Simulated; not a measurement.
# Rb4Ge2As4, PBE: a self-consistent calculation at fixed positions

Program: an electronic-structure code (development build), plane waves with its own PAW datasets. The cell is a known structure type with other elements put in, then strained and with its atoms displaced. It was generated, and needn't be a real material.

## Input

Lengths are in Å, energies in eV and positions fractional. Keys for the starting density, mixing and convergence are left out.

```yaml
crystal:
  lattice:
    - [0.00628, 0.103135, 6.238956]
    - [7.218901, -3.888874, 3.06572]
    - [7.232321, 3.926408, -3.05161]
  atoms:
    - { symbol: Rb, position: [0.322059, 0.039869, 0.66515] }
    - { symbol: Rb, position: [0.721673, 0.964579, 0.335093] }
    - { symbol: Rb, position: [0.19737, 0.678515, 0.015093] }
    - { symbol: Rb, position: [0.831092, 0.32255, 0.944255] }
    - { symbol: Ge, position: [0.271639, 0.479756, 0.510796] }
    - { symbol: Ge, position: [0.761705, 0.48211, 0.50451] }
    - { symbol: As, position: [0.34756, 0.759074, 0.435473] }
    - { symbol: As, position: [0.649125, 0.240356, 0.578323] }
    - { symbol: As, position: [0.185254, 0.434993, 0.782303] }
    - { symbol: As, position: [0.769597, 0.569054, 0.224658] }
kpoints:
  mp_grid: { grid: [4, 3, 3], shift: [0.0, 0.0, 0.5] }
magnetization:
  spin_polarized: false
scf:
  occupations: { method: fermi_dirac, width: 0.0283 }
  lower_state_search: "off"
hamiltonian:
  pseudopotentials: { kind: paw }
  xc: pbe
basis:
  ecutwfc: 420
```

## Result

- Free energy: -41086.2854 eV per cell, -4108.6285 eV per atom (its zero depends on the PAW datasets)
- Energy extrapolated to zero smearing: -41086.2854 eV per cell
- Valence electrons: 124
- k-points at the start of the run: 19
- Spin: not polarised

Electrons near each atom are the smooth valence density's integral over a sphere (radii in Å: Rb 1.40, Ge 1.40, As 1.40). The spheres may overlap, only waves up to 11 Å⁻¹ are summed, and the values aren't ionic charges.

| Atom | Electrons |
|---|---|
| Rb 1 | 7.47 |
| Rb 2 | 7.47 |
| Rb 3 | 7.48 |
| Rb 4 | 7.47 |
| Ge 5 | 13.01 |
| Ge 6 | 13.07 |
| As 7 | 14.02 |
| As 8 | 14.26 |
| As 9 | 13.98 |
| As 10 | 14.03 |

Long-wave Fourier components of the smooth valence density, as its integral over the cell times exp(-iG·r), in electrons:

| h k l | d, Å | Re | Im |
|---|---|---|---|
| 0 1 1 | 7.226 | 35.2 | 0.73 |
| 0 0 1 | 6.957 | -38.8 | 4.03 |
| 0 1 0 | 6.927 | -41.2 | -2.90 |
| 1 1 0 | 5.730 | 6.23 | -1.67 |
| 1 0 -1 | 5.722 | -1.05 | -3.20 |
| 1 0 0 | 4.976 | -7.82 | 0.96 |
| 1 1 -1 | 4.824 | 5.24 | 1.47 |
| 0 1 2 | 4.124 | -23.5 | -0.30 |
| 1 1 1 | 4.107 | -25.0 | -2.94 |
| 0 2 1 | 4.106 | -23.0 | -5.49 |
| 1 -1 -1 | 4.090 | 15.8 | 8.40 |
| 1 0 -2 | 4.015 | -18.3 | -9.31 |
| 1 2 0 | 4.009 | 18.2 | 5.05 |
| 0 1 -1 | 3.958 | -17.7 | 3.99 |

This state isn't known to be the ground state.
